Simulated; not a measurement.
# Cu2Ge2Ce2, PBE: a self-consistent calculation at fixed positions

Program: an electronic-structure code (development build), plane waves with its own PAW datasets. The cell is disordered. It was generated, and needn't be a real material.

## Input

Lengths are in Å, energies in eV and positions fractional. Keys for the starting density, mixing and convergence are left out.

```yaml
crystal:
  lattice:
    - [5.359441, -0.583766, -0.691557]
    - [0.177798, 4.912994, -0.884181]
    - [0.364262, -0.217746, 5.298372]
  atoms:
    - { symbol: Cu, position: [0.701127, 0.63275, 0.914822] }
    - { symbol: Cu, position: [0.92919, 0.353776, 0.19983] }
    - { symbol: Ge, position: [0.245054, 0.281831, 0.8084] }
    - { symbol: Ge, position: [0.520533, 0.49673, 0.369245] }
    - { symbol: Ce, position: [0.222499, 0.849684, 0.110183] }
    - { symbol: Ce, position: [0.731372, 0.059216, 0.592605] }
kpoints:
  mp_grid: { grid: [4, 4, 4], shift: [0.5, 0.0, 0.0] }
magnetization:
  spin_polarized: false
scf:
  occupations: { method: fermi_dirac }
  lower_state_search: "off"
hamiltonian:
  pseudopotentials: { kind: paw }
  xc: pbe
basis:
  ecutwfc: 420
```

## Result

- Free energy: -34992.0837 eV per cell, -5832.0140 eV per atom (its zero depends on the PAW datasets)
- Energy extrapolated to zero smearing: -34991.8668 eV per cell
- Valence electrons: 90
- k-points at the start of the run: 32
- Spin: not polarised

Electrons near each atom are the smooth valence density's integral over a sphere (radii in Å: Cu 1.40, Ge 1.40, Ce 1.40). The spheres may overlap, only waves up to 11 Å⁻¹ are summed, and the values aren't ionic charges.

| Atom | Electrons |
|---|---|
| Cu 1 | 18.39 |
| Cu 2 | 18.44 |
| Ge 3 | 12.88 |
| Ge 4 | 12.91 |
| Ce 5 | 9.35 |
| Ce 6 | 9.36 |

Long-wave Fourier components of the smooth valence density, as its integral over the cell times exp(-iG·r), in electrons:

| h k l | d, Å | Re | Im |
|---|---|---|---|
| 1 0 0 | 5.417 | -0.92 | 13.4 |
| 0 0 1 | 5.180 | 15.7 | -5.87 |
| 0 1 0 | 4.870 | -23.9 | -9.31 |
| 0 1 -1 | 4.010 | -4.23 | -1.96 |
| 1 0 -1 | 3.875 | 6.94 | 9.07 |
| 1 -1 0 | 3.737 | 14.2 | 2.62 |
| 1 0 1 | 3.625 | 11.9 | -8.14 |
| 1 1 0 | 3.516 | -4.35 | -25.0 |
| 1 1 -1 | 3.225 | -1.53 | -0.34 |
| 1 -1 1 | 3.221 | 5.42 | 14.5 |
| 0 1 1 | 3.216 | -11.3 | 16.9 |
| 1 -1 -1 | 2.871 | 1.35 | -27.9 |
| 2 0 0 | 2.708 | -10.1 | -2.26 |
| 1 1 1 | 2.671 | -26.1 | -34.5 |

This state isn't known to be the ground state.
